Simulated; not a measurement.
# Pb, PBEsol: a self-consistent calculation at fixed positions

Program: an electronic-structure code (development build), plane waves with its own PAW datasets. The system is an isolated atom, molecule or cluster in a periodic box.

## Input

Lengths are in Å, energies in eV and positions fractional. Keys for the starting density, mixing and convergence are left out.

```yaml
crystal:
  lattice:
    - [8.041964, 0.0, 0.0]
    - [0.0, 8.041964, 0.0]
    - [0.0, 0.0, 8.041964]
  atoms:
    - { symbol: Pb, position: [0.5, 0.5, 0.5], spin: 2.0 }
kpoints:
  mp_grid: { grid: [1, 1, 1], shift: [0.0, 0.0, 0.0] }
magnetization:
  spin_polarized: true
scf:
  occupations: { method: fermi_dirac, width: 0.0161 }
hamiltonian:
  pseudopotentials: { kind: paw }
  xc: pbesol
basis:
  ecutwfc: 420
```

## Result

- Free energy: -11751.5697 eV per cell, -11751.5697 eV per atom (its zero depends on the PAW datasets)
- Energy extrapolated to zero smearing: -11751.5543 eV per cell
- Valence electrons: 14
- k-points at the start of the run: 1
- Spin: collinear
- Total spin moment of the cell: about 2.0 μB

Electrons near each atom are the smooth valence density's integral over a sphere (radii in Å: Pb 1.40). The spheres may overlap, only waves up to 11 Å⁻¹ are summed, and the values aren't ionic charges. The spin moments are the program's own, from other spheres that don't overlap.

| Atom | Electrons | Spin moment, μB |
|---|---|---|
| Pb 1 | 11.87 | 1.98 |

Long-wave Fourier components of the smooth valence density, as its integral over the cell times exp(-iG·r), in electrons:

| h k l | d, Å | Re | Im |
|---|---|---|---|
| 0 0 1 | 8.042 | -12.6 | 0.00 |
| 0 1 0 | 8.042 | -12.6 | 0.00 |
| 1 0 0 | 8.042 | -12.6 | 0.00 |
| 0 1 1 | 5.686 | 11.4 | 0.00 |
| 0 1 -1 | 5.686 | 11.4 | 0.00 |
| 1 0 1 | 5.686 | 11.4 | 0.00 |
| 1 0 -1 | 5.686 | 11.4 | 0.00 |
| 1 1 0 | 5.686 | 11.4 | 0.00 |
| 1 -1 0 | 5.686 | 11.4 | 0.00 |
| 1 1 1 | 4.643 | -10.4 | 0.00 |
| 1 1 -1 | 4.643 | -10.4 | 0.00 |
| 1 -1 1 | 4.643 | -10.4 | 0.00 |
| 1 -1 -1 | 4.643 | -10.4 | 0.00 |
| 0 0 2 | 4.021 | 9.53 | 0.00 |

This state isn't known to be the ground state.
